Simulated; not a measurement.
# MnCo, PBE with spin-orbit coupling: a self-consistent calculation at fixed positions

Program: an electronic-structure code (development build), plane waves with its own PAW datasets. The cell is a known structure type with other elements put in, at an estimated volume. It was generated, and needn't be a real material.

## Input

Lengths are in Å, energies in eV and positions fractional. Keys for the starting density, mixing and convergence are left out.

```yaml
crystal:
  lattice:
    - [3.74074817, 1.87037409, 1.87037409]
    - [1.87037409, 3.74074817, 1.87037409]
    - [1.87037409, 1.87037409, 3.74074817]
  atoms:
    - { symbol: Mn, position: [0.0, 0.0, 0.0], spin: 2.51, spin_axis: [0.0, 0.0, 1.0] }
    - { symbol: Co, position: [0.5, 0.5, 0.5], spin: 1.67, spin_axis: [0.86603, 0.0, 0.5] }
kpoints:
  mp_grid: { grid: [8, 8, 8], shift: [0.0, 0.0, 0.0] }
magnetization:
  noncollinear: true
  spin_orbit: true
scf:
  occupations: { method: fermi_dirac }
hamiltonian:
  pseudopotentials: { kind: paw_fr }
  xc: pbe
basis:
  ecutwfc: 420
```

## Result

The moments were held by a constraint that the input above leaves out: spin_locking {"lock_directions": true}.

- Free energy: -9024.8192 eV per cell, -4512.4096 eV per atom (its zero depends on the PAW datasets)
- Energy extrapolated to zero smearing: -9024.7604 eV per cell
- Valence electrons: 32
- k-points at the start of the run: 260
- Spin: spinor wavefunctions
- Total spin moment of the cell: about (1.3, 0.0, 3.7) μB

Electrons near each atom are the smooth valence density's integral over a sphere (radii in Å: Mn 1.40, Co 1.39). The spheres may overlap, only waves up to 11 Å⁻¹ are summed, and the values aren't ionic charges. The spin moments are the program's own, under a smooth weight round each atom that overlaps its neighbours', so an atom can show some of a neighbour's spin and they needn't add up to the total.

| Atom | Electrons | Spin moment (x, y, z), μB |
|---|---|---|
| Mn 1 | 14.49 | 0.00, 0.00, 2.68 |
| Co 2 | 16.59 | 1.34, 0.00, 0.81 |

Long-wave Fourier components of the smooth valence density, as its integral over the cell times exp(-iG·r), in electrons:

| h k l | d, Å | Re | Im |
|---|---|---|---|
| 1 1 1 | 4.319 | -2.15 | 0.00 |
| 0 1 0 | 2.256 | -2.13 | 0.00 |
| 0 0 1 | 2.256 | -2.13 | 0.00 |
| 1 0 0 | 2.256 | -2.13 | 0.00 |
| 2 2 2 | 2.160 | 18.2 | 0.00 |
| 0 1 1 | 2.160 | 18.2 | 0.00 |
| 1 0 1 | 2.160 | 18.2 | 0.00 |
| 1 1 0 | 2.160 | 18.2 | 0.00 |
| 1 2 1 | 1.870 | 15.9 | 0.00 |
| 1 1 2 | 1.870 | 15.9 | 0.00 |
| 2 1 1 | 1.870 | 15.9 | 0.00 |
| 1 2 2 | 1.716 | -1.93 | 0.00 |
| 2 2 1 | 1.716 | -1.93 | 0.00 |
| 2 1 2 | 1.716 | -1.93 | 0.00 |
